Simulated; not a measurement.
# TiS4Mo2, r2SCAN +U: a self-consistent calculation at fixed positions

Program: an electronic-structure code (development build), plane waves with its own PAW datasets. The cell is a known structure type with other elements put in, at an estimated volume. It was generated, and needn't be a real material.

## Input

Lengths are in Å, energies in eV and positions fractional. Keys for the starting density, mixing and convergence are left out.

```yaml
crystal:
  lattice:
    - [0.0, 3.34341497, 0.0]
    - [3.76956061, -1.67170799, 5.2667413]
    - [2.90859744, 0.0, -5.2667413]
  atoms:
    - { symbol: Ti, position: [0.0, 0.0, 0.0] }
    - { symbol: S, position: [0.3622, 0.7244, 0.0228] }
    - { symbol: S, position: [0.6378, 0.2756, 0.9772] }
    - { symbol: S, position: [0.1045, 0.209, 0.4411] }
    - { symbol: S, position: [0.8955, 0.791, 0.5589] }
    - { symbol: Mo, position: [0.2569, 0.5138, 0.3095] }
    - { symbol: Mo, position: [0.7431, 0.4862, 0.6905] }
kpoints:
  mp_grid: { grid: [6, 3, 4], shift: [0.5, 0.0, 0.0] }
magnetization:
  spin_polarized: true
scf:
  occupations: { method: fermi_dirac }
hamiltonian:
  pseudopotentials: { kind: paw }
  xc: r2scan
  hubbard:
    projectors: all-electron-ortho-atomic
    sites: [{ species: Ti, l: d, u_eff: 2.14 }]
basis:
  ecutwfc: 500
```

## Result

- Free energy: -16068.4206 eV per cell, -2295.4887 eV per atom (its zero depends on the PAW datasets)
- Energy extrapolated to zero smearing: -16068.3914 eV per cell
- Valence electrons: 64
- k-points at the start of the run: 36
- Spin: collinear
- Total spin moment of the cell: about 2.0 μB

Electrons near each atom are the smooth valence density's integral over a sphere (radii in Å: Ti 1.40, S 1.32, Mo 1.40). The spheres may overlap, only waves up to 11 Å⁻¹ are summed, and the values aren't ionic charges. The spin moments are the program's own, from other spheres that don't overlap.

| Atom | Electrons | Spin moment, μB |
|---|---|---|
| Ti 1 | 11.14 | 1.22 |
| S 2 | 5.55 | -0.02 |
| S 3 | 5.55 | -0.02 |
| S 4 | 5.59 | -0.01 |
| S 5 | 5.59 | -0.01 |
| Mo 6 | 12.72 | 0.14 |
| Mo 7 | 12.72 | 0.14 |

Eigenvalues of the Hubbard occupation matrices (spin up; spin down):

- Ti 1 3d: 0.19 0.22 0.23 0.77 0.88; 0.04 0.05 0.13 0.19 0.20

Long-wave Fourier components of the smooth valence density, as its integral over the cell times exp(-iG·r), in electrons:

| h k l | d, Å | Re | Im |
|---|---|---|---|
| 0 1 0 | 5.846 | -12.1 | 0.00 |
| 0 0 1 | 5.431 | 2.18 | 0.00 |
| 0 1 -1 | 5.267 | 14.6 | 0.00 |
| 0 1 1 | 3.328 | 11.8 | 0.00 |
| 0 2 -1 | 3.216 | 4.83 | 0.00 |
| 1 0 0 | 3.215 | 7.78 | 0.00 |
| 1 -1 0 | 3.215 | 7.78 | 0.00 |
| 0 1 -2 | 3.006 | 14.6 | 0.00 |
| 0 2 0 | 2.923 | 12.7 | 0.00 |
| 1 0 -1 | 2.922 | 16.1 | 0.00 |
| 1 -1 1 | 2.922 | 16.1 | 0.00 |
| 0 0 2 | 2.715 | 4.15 | 0.00 |
| 0 2 -2 | 2.633 | -11.7 | 0.00 |
| 1 0 1 | 2.633 | -12.4 | 0.00 |

This state isn't known to be the ground state.
